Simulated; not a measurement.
# Fe4O8Ag4, PBEsol: a self-consistent calculation at fixed positions

Program: an electronic-structure code (development build), plane waves with its own PAW datasets. The cell is a slab in vacuum. It was generated, and needn't be a real material.

## Input

Lengths are in Å, energies in eV and positions fractional. Keys for the starting density, mixing and convergence are left out.

```yaml
crystal:
  lattice:
    - [3.006629, 0.0, 0.0]
    - [-0.466361, 12.291477, 0.0]
    - [0.0, 0.0, 13.808569]
  atoms:
    - { symbol: Fe, position: [0.088713, 0.995942, 0.031906] }
    - { symbol: Fe, position: [0.611876, 0.011128, 0.217055] }
    - { symbol: Fe, position: [0.068338, 0.498856, 0.036194] }
    - { symbol: Fe, position: [0.624882, 0.510676, 0.221353] }
    - { symbol: O, position: [0.588401, 0.090195, 0.09005] }
    - { symbol: O, position: [0.145578, 0.094624, 0.276572] }
    - { symbol: O, position: [0.106282, 0.589644, 0.150144] }
    - { symbol: O, position: [0.617056, 0.598455, 0.342312] }
    - { symbol: O, position: [0.608841, 0.41986, 0.090475] }
    - { symbol: O, position: [0.125471, 0.43171, 0.279822] }
    - { symbol: O, position: [0.083876, 0.920822, 0.153458] }
    - { symbol: O, position: [0.625839, 0.934474, 0.339805] }
    - { symbol: Ag, position: [0.589974, 0.258602, 0.094367] }
    - { symbol: Ag, position: [0.106627, 0.261345, 0.277248] }
    - { symbol: Ag, position: [0.094078, 0.756648, 0.154879] }
    - { symbol: Ag, position: [0.633522, 0.75994, 0.342163] }
kpoints:
  mp_grid: { grid: [6, 2, 1], shift: [0.0, 0.0, 0.0] }
magnetization:
  spin_polarized: false
scf:
  occupations: { method: fermi_dirac }
  lower_state_search: "off"
hamiltonian:
  pseudopotentials: { kind: paw }
  xc: pbesol
basis:
  ecutwfc: 420
```

## Result

- Free energy: -52351.1830 eV per cell, -3271.9489 eV per atom (its zero depends on the PAW datasets)
- Energy extrapolated to zero smearing: -52350.7537 eV per cell
- Valence electrons: 188
- k-points at the start of the run: 8
- Spin: not polarised

Electrons near each atom are the smooth valence density's integral over a sphere (radii in Å: Fe 1.40, O 0.95, Ag 1.40). The spheres may overlap, only waves up to 11 Å⁻¹ are summed, and the values aren't ionic charges.

| Atom | Electrons |
|---|---|
| Fe 1 | 15.54 |
| Fe 2 | 16.13 |
| Fe 3 | 15.90 |
| Fe 4 | 16.11 |
| O 5 | 5.57 |
| O 6 | 5.51 |
| O 7 | 5.62 |
| O 8 | 5.42 |
| O 9 | 5.65 |
| O 10 | 5.52 |
| O 11 | 5.61 |
| O 12 | 5.38 |
| Ag 13 | 18.21 |
| Ag 14 | 18.09 |
| Ag 15 | 18.15 |
| Ag 16 | 18.08 |

Long-wave Fourier components of the smooth valence density, as its integral over the cell times exp(-iG·r), in electrons:

| h k l | d, Å | Re | Im |
|---|---|---|---|
| 0 0 1 | 13.809 | 57.3 | -135 |
| 0 1 0 | 12.291 | -0.26 | 0.24 |
| 0 1 1 | 9.181 | 2.50 | -14.5 |
| 0 1 -1 | 9.181 | -3.46 | -15.6 |
| 0 0 2 | 6.904 | -38.0 | -40.7 |
| 0 2 0 | 6.146 | 12.6 | 1.88 |
| 0 1 2 | 6.020 | -12.3 | -3.68 |
| 0 1 -2 | 6.020 | 13.1 | -5.49 |
| 0 2 1 | 5.615 | 25.5 | 2.84 |
| 0 2 -1 | 5.615 | 25.0 | -0.58 |
| 0 0 3 | 4.603 | 15.8 | -7.46 |
| 0 2 2 | 4.590 | 13.6 | -11.8 |
| 0 2 -2 | 4.590 | 14.1 | 16.7 |
| 0 1 3 | 4.311 | 5.29 | -5.61 |

This state isn't known to be the ground state.
